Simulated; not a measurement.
# V2As2, PBE +U: a self-consistent calculation at fixed positions

Program: an electronic-structure code (development build), plane waves with its own PAW datasets. The cell is a known structure type with other elements put in, at an estimated volume. It was generated, and needn't be a real material.

## Input

Lengths are in Å, energies in eV and positions fractional. Keys for the starting density, mixing and convergence are left out.

```yaml
crystal:
  lattice:
    - [2.61164648, 2.61164648, 0.0]
    - [-2.61164648, 2.61164648, 0.0]
    - [0.0, 0.0, 5.22329295]
  atoms:
    - { symbol: V, position: [0.0, 0.0, 0.0], spin: 2.0 }
    - { symbol: V, position: [0.5, 0.5, 0.5], spin: 2.0 }
    - { symbol: As, position: [0.0, 0.0, 0.5] }
    - { symbol: As, position: [0.5, 0.5, 0.0] }
kpoints:
  mp_grid: { grid: [5, 5, 4], shift: [0.0, 0.0, 0.0] }
magnetization:
  spin_polarized: true
scf:
  occupations: { method: gaussian, width: 0.0137 }
  lower_state_search: "off"
hamiltonian:
  pseudopotentials: { kind: paw }
  xc: pbe
  hubbard:
    projectors: all-electron-ortho-atomic
    sites: [{ species: V, l: d, u_eff: 2.95 }]
basis:
  ecutwfc: 420
```

## Result

- Free energy: -15533.2089 eV per cell, -3883.3022 eV per atom (its zero depends on the PAW datasets)
- Energy extrapolated to zero smearing: -15533.2089 eV per cell
- Valence electrons: 56
- k-points at the start of the run: 18
- Spin: collinear
- Total spin moment of the cell: about 4.1 μB

Electrons near each atom are the smooth valence density's integral over a sphere (radii in Å: V 1.40, As 1.40). The spheres may overlap, only waves up to 11 Å⁻¹ are summed, and the values aren't ionic charges. The spin moments are the program's own, from other spheres that don't overlap.

| Atom | Electrons | Spin moment, μB |
|---|---|---|
| V 1 | 11.98 | 2.05 |
| V 2 | 11.98 | 2.05 |
| As 3 | 14.33 | -0.20 |
| As 4 | 14.33 | -0.20 |

Long-wave Fourier components of the smooth valence density, as the integral over the cell of the density times exp(-iG·r), in electrons:

| h k l | d, Å | Re | Im |
|---|---|---|---|
| 0 1 1 | 3.016 | -3.57 | 0.00 |
| 0 1 -1 | 3.016 | -3.57 | 0.00 |
| 1 0 1 | 3.016 | -3.57 | 0.00 |
| 1 0 -1 | 3.016 | -3.57 | 0.00 |
| 1 1 0 | 2.612 | 33.2 | 0.00 |
| 1 -1 0 | 2.612 | 33.2 | 0.00 |
| 0 0 2 | 2.612 | 32.9 | 0.00 |
| 0 2 0 | 1.847 | 23.6 | 0.00 |
| 2 0 0 | 1.847 | 23.6 | 0.00 |
| 1 1 2 | 1.847 | 23.5 | 0.00 |
| 1 1 -2 | 1.847 | 23.5 | 0.00 |
| 1 -1 2 | 1.847 | 23.5 | 0.00 |
| 1 -1 -2 | 1.847 | 23.5 | 0.00 |
| 1 2 1 | 1.575 | -2.39 | 0.00 |

This state isn't known to be the ground state.
